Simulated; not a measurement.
# HfSi, a composed functional: a self-consistent calculation at fixed positions

Program: an electronic-structure code (development build), plane waves with its own PAW datasets. The cell is a known structure type with other elements put in, at an estimated volume. It was generated, and needn't be a real material.

## Input

Lengths are in Å, energies in eV and positions fractional. Keys for the starting density, mixing and convergence are left out.

```yaml
crystal:
  lattice:
    - [0.0, 2.588286, 2.588286]
    - [2.588286, 0.0, 2.588286]
    - [2.588286, 2.588286, 0.0]
  atoms:
    - { symbol: Hf, position: [0.5, 0.5, 0.5] }
    - { symbol: Si, position: [0.0, 0.0, 0.0] }
kpoints:
  mp_grid: { grid: [6, 6, 6], shift: [0.0, 0.0, 0.0] }
magnetization:
  spin_polarized: false
scf:
  occupations: { method: fermi_dirac, width: 0.0313 }
  lower_state_search: "off"
hamiltonian:
  pseudopotentials: { kind: paw }
  xc: { exchange: r2scan, correlation: pbesol }
basis:
  ecutwfc: 500
```

## Result

- Free energy: -16387.4639 eV per cell, -8193.7320 eV per atom (its zero depends on the PAW datasets)
- Energy extrapolated to zero smearing: -16387.4620 eV per cell
- Valence electrons: 30
- k-points at the start of the run: 16
- Spin: not polarised

Electrons near each atom are the smooth valence density's integral over a sphere (radii in Å: Hf 1.40, Si 1.40). The spheres may overlap, only waves up to 11 Å⁻¹ are summed, and the values aren't ionic charges.

| Atom | Electrons |
|---|---|
| Hf 1 | 24.19 |
| Si 2 | 3.94 |

Long-wave Fourier components of the smooth valence density, as its integral over the cell times exp(-iG·r), in electrons:

| h k l | d, Å | Re | Im |
|---|---|---|---|
| 0 1 0 | 2.989 | -16.2 | 0.00 |
| 1 0 0 | 2.989 | -16.2 | 0.00 |
| 1 1 1 | 2.989 | -16.2 | 0.00 |
| 0 0 1 | 2.989 | -16.2 | 0.00 |
| 0 1 1 | 2.588 | 16.3 | 0.00 |
| 1 0 1 | 2.588 | 16.3 | 0.00 |
| 1 1 0 | 2.588 | 16.3 | 0.00 |
| 1 -1 0 | 1.830 | 10.7 | 0.00 |
| 0 1 -1 | 1.830 | 10.7 | 0.00 |
| 1 0 -1 | 1.830 | 10.7 | 0.00 |
| 1 2 1 | 1.830 | 10.7 | 0.00 |
| 2 1 1 | 1.830 | 10.7 | 0.00 |
| 1 1 2 | 1.830 | 10.7 | 0.00 |
| 0 2 1 | 1.561 | -8.72 | 0.00 |

This state isn't known to be the ground state.
